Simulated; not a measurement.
# Cs2Hg2Br6, PBE: a self-consistent calculation at fixed positions

Program: an electronic-structure code (development build), plane waves with its own PAW datasets. The cell is strained, with displaced atoms. It was generated, and needn't be a real material.

## Input

Lengths are in Å, energies in eV and positions fractional. Keys for the starting density, mixing and convergence are left out.

```yaml
crystal:
  lattice:
    - [5.69863, 0.01088, -5.754736]
    - [-0.016315, 5.649492, -0.027195]
    - [5.700866, -0.04351, 5.756972]
  atoms:
    - { symbol: Cs, position: [0.000452, 0.01672, 0.005458] }
    - { symbol: Cs, position: [0.48901, 0.015853, 0.503594] }
    - { symbol: Hg, position: [0.992399, 0.502223, 0.489411] }
    - { symbol: Hg, position: [0.494141, 0.518736, 0.995823] }
    - { symbol: Br, position: [0.242189, 0.506718, 0.751084] }
    - { symbol: Br, position: [0.740398, 0.497341, 0.240821] }
    - { symbol: Br, position: [0.002199, 0.001699, 0.506322] }
    - { symbol: Br, position: [0.507887, 0.983959, 0.994125] }
    - { symbol: Br, position: [0.247576, 0.505022, 0.251464] }
    - { symbol: Br, position: [0.747673, 0.47205, 0.735816] }
kpoints:
  mp_grid: { grid: [3, 3, 3], shift: [0.5, 0.5, 0.0] }
magnetization:
  spin_polarized: false
scf:
  occupations: { method: fermi_dirac }
  lower_state_search: "off"
hamiltonian:
  pseudopotentials: { kind: paw }
  xc: pbe
basis:
  ecutwfc: 420
```

## Result

- Free energy: -55677.4560 eV per cell, -5567.7456 eV per atom (its zero depends on the PAW datasets)
- Energy extrapolated to zero smearing: -55677.4284 eV per cell
- Valence electrons: 100
- k-points at the start of the run: 14
- Spin: not polarised

Electrons near each atom are the smooth valence density's integral over a sphere (radii in Å: Cs 1.40, Hg 1.40, Br 1.40). The spheres may overlap, only waves up to 11 Å⁻¹ are summed, and the values aren't ionic charges.

| Atom | Electrons |
|---|---|
| Cs 1 | 6.67 |
| Cs 2 | 6.67 |
| Hg 3 | 18.39 |
| Hg 4 | 18.41 |
| Br 5 | 6.02 |
| Br 6 | 6.03 |
| Br 7 | 6.03 |
| Br 8 | 6.05 |
| Br 9 | 6.03 |
| Br 10 | 6.02 |

Long-wave Fourier components of the smooth valence density, as its integral over the cell times exp(-iG·r), in electrons:

| h k l | d, Å | Re | Im |
|---|---|---|---|
| 0 0 1 | 8.101 | -0.19 | -0.35 |
| 1 0 0 | 8.098 | -0.05 | -0.11 |
| 1 0 -1 | 5.756 | -32.8 | 0.66 |
| 1 0 1 | 5.700 | -32.6 | -2.34 |
| 0 1 0 | 5.649 | -32.6 | 0.81 |
| 0 1 -1 | 4.657 | -0.46 | 1.22 |
| 1 1 0 | 4.639 | 1.29 | -2.53 |
| 1 -1 0 | 4.628 | -1.30 | 1.89 |
| 0 1 1 | 4.611 | 0.86 | 3.29 |
| 1 1 -1 | 4.051 | 30.7 | -2.90 |
| 0 0 2 | 4.051 | 30.7 | 1.10 |
| 2 0 0 | 4.049 | 30.7 | 1.42 |
| 1 -1 1 | 4.024 | 30.3 | 5.38 |
| 1 -1 -1 | 4.013 | 30.6 | 5.23 |

This state isn't known to be the ground state.
